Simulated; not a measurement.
# Si2Mg2O6, r2SCAN: a self-consistent calculation at fixed positions

Program: an electronic-structure code (development build), plane waves with its own PAW datasets. The cell matches entry 9000851 of the Crystallography Open Database, at 1.036 times its volume per atom.

## Input

Lengths are in Å, energies in eV and positions fractional. Keys for the starting density, mixing and convergence are left out.

```yaml
crystal:
  lattice:
    - [2.391916, 4.142915, 0.0]
    - [-2.391916, 4.142915, 0.0]
    - [0.0, -2.761943, 4.572685]
  atoms:
    - { symbol: Si, position: [0.15768, 0.15768, 0.47304] }
    - { symbol: Si, position: [0.84232, 0.84232, 0.52696] }
    - { symbol: Mg, position: [0.3597, 0.3597, 0.0791] }
    - { symbol: Mg, position: [0.6403, 0.6403, 0.9209] }
    - { symbol: O, position: [0.56217, 0.95547, 0.72231] }
    - { symbol: O, position: [0.20467, 0.56217, 0.72231] }
    - { symbol: O, position: [0.95547, 0.20467, 0.72231] }
    - { symbol: O, position: [0.43783, 0.04453, 0.27769] }
    - { symbol: O, position: [0.79533, 0.43783, 0.27769] }
    - { symbol: O, position: [0.04453, 0.79533, 0.27769] }
kpoints:
  mp_grid: { grid: [5, 5, 4], shift: [0.5, 0.5, 0.0] }
magnetization:
  spin_polarized: false
scf:
  occupations: { method: fermi_dirac, width: 0.04 }
  lower_state_search: "off"
hamiltonian:
  pseudopotentials: { kind: paw }
  xc: r2scan
basis:
  ecutwfc: 500
```

## Result

- Free energy: -8556.3524 eV per cell, -855.6352 eV per atom (its zero depends on the PAW datasets)
- Energy extrapolated to zero smearing: -8556.3524 eV per cell
- Valence electrons: 64
- k-points at the start of the run: 51
- Spin: not polarised

Electrons near each atom are the smooth valence density's integral over a sphere (radii in Å: Si 1.40, Mg 1.40, O 0.95). The spheres may overlap, only waves up to 11 Å⁻¹ are summed, and the values aren't ionic charges.

| Atom | Electrons |
|---|---|
| Si 1 | 5.89 |
| Si 2 | 5.89 |
| Mg 3 | 9.69 |
| Mg 4 | 9.69 |
| O 5 | 5.93 |
| O 6 | 5.93 |
| O 7 | 5.93 |
| O 8 | 5.93 |
| O 9 | 5.93 |
| O 10 | 5.93 |

Long-wave Fourier components of the smooth valence density, as its integral over the cell times exp(-iG·r), in electrons:

| h k l | d, Å | Re | Im |
|---|---|---|---|
| 0 0 1 | 4.573 | 4.86 | 0.00 |
| 1 0 0 | 3.966 | -4.93 | 0.00 |
| 0 1 0 | 3.966 | -4.93 | 0.00 |
| 1 1 -1 | 3.966 | -4.93 | 0.00 |
| 1 0 -1 | 3.546 | -7.44 | 0.00 |
| 0 1 -1 | 3.546 | -7.44 | 0.00 |
| 1 1 0 | 3.546 | -7.44 | 0.00 |
| 0 1 1 | 2.642 | -11.1 | 0.00 |
| 1 0 1 | 2.642 | -11.1 | 0.00 |
| 1 1 -2 | 2.642 | -11.1 | 0.00 |
| 1 -1 0 | 2.392 | 2.76 | 0.00 |
| 2 1 -1 | 2.392 | 2.76 | 0.00 |
| 1 2 -1 | 2.392 | 2.76 | 0.00 |
| 1 0 -2 | 2.288 | 2.50 | 0.00 |

This state isn't known to be the ground state.
